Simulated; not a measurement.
# GaCr, PBE: a self-consistent calculation at fixed positions

Program: an electronic-structure code (development build), plane waves with its own PAW datasets. The cell is a known structure type with other elements put in, then strained and with its atoms displaced. It was generated, and needn't be a real material.

## Input

Lengths are in Å, energies in eV and positions fractional. Keys for the starting density, mixing and convergence are left out.

```yaml
crystal:
  lattice:
    - [2.956928, -0.013157, 0.002756]
    - [-0.013157, 2.957533, 0.079044]
    - [0.002756, 0.079044, 3.100802]
  atoms:
    - { symbol: Ga, position: [0.534561, 0.526952, 0.499514] }
    - { symbol: Cr, position: [0.07256, 0.084832, 0.984902] }
kpoints:
  mp_grid: { grid: [6, 6, 6], shift: [0.5, 0.5, 0.5] }
magnetization:
  spin_polarized: false
scf:
  occupations: { method: fermi_dirac }
  lower_state_search: "off"
hamiltonian:
  pseudopotentials: { kind: paw }
  xc: pbe
basis:
  ecutwfc: 420
```

## Result

- Free energy: -7160.0612 eV per cell, -3580.0306 eV per atom (its zero depends on the PAW datasets)
- Energy extrapolated to zero smearing: -7160.0033 eV per cell
- Valence electrons: 27
- k-points at the start of the run: 108
- Spin: not polarised

Electrons near each atom are the smooth valence density's integral over a sphere (radii in Å: Ga 1.40, Cr 1.40). The spheres may overlap, only waves up to 11 Å⁻¹ are summed, and the values aren't ionic charges.

| Atom | Electrons |
|---|---|
| Ga 1 | 12.46 |
| Cr 2 | 13.54 |

Long-wave Fourier components of the smooth valence density, as its integral over the cell times exp(-iG·r), in electrons:

| h k l | d, Å | Re | Im |
|---|---|---|---|
| 0 0 1 | 3.098 | 0.32 | 0.90 |
| 1 0 0 | 2.957 | -0.46 | -2.18 |
| 0 1 0 | 2.954 | -0.89 | -3.25 |
| 0 1 1 | 2.196 | 13.9 | -4.31 |
| 1 0 1 | 2.141 | 13.7 | -4.04 |
| 1 0 -1 | 2.136 | 13.1 | -5.26 |
| 1 -1 0 | 2.099 | 14.1 | 0.19 |
| 0 1 -1 | 2.084 | 12.5 | -5.23 |
| 1 1 0 | 2.081 | 10.3 | -8.38 |
| 1 -1 -1 | 1.767 | -0.54 | 0.21 |
| 1 1 1 | 1.759 | -2.22 | -2.09 |
| 1 -1 1 | 1.710 | -0.68 | 1.20 |
| 1 1 -1 | 1.697 | -3.03 | -2.48 |
| 0 0 2 | 1.549 | 10.2 | 0.93 |

This state isn't known to be the ground state.
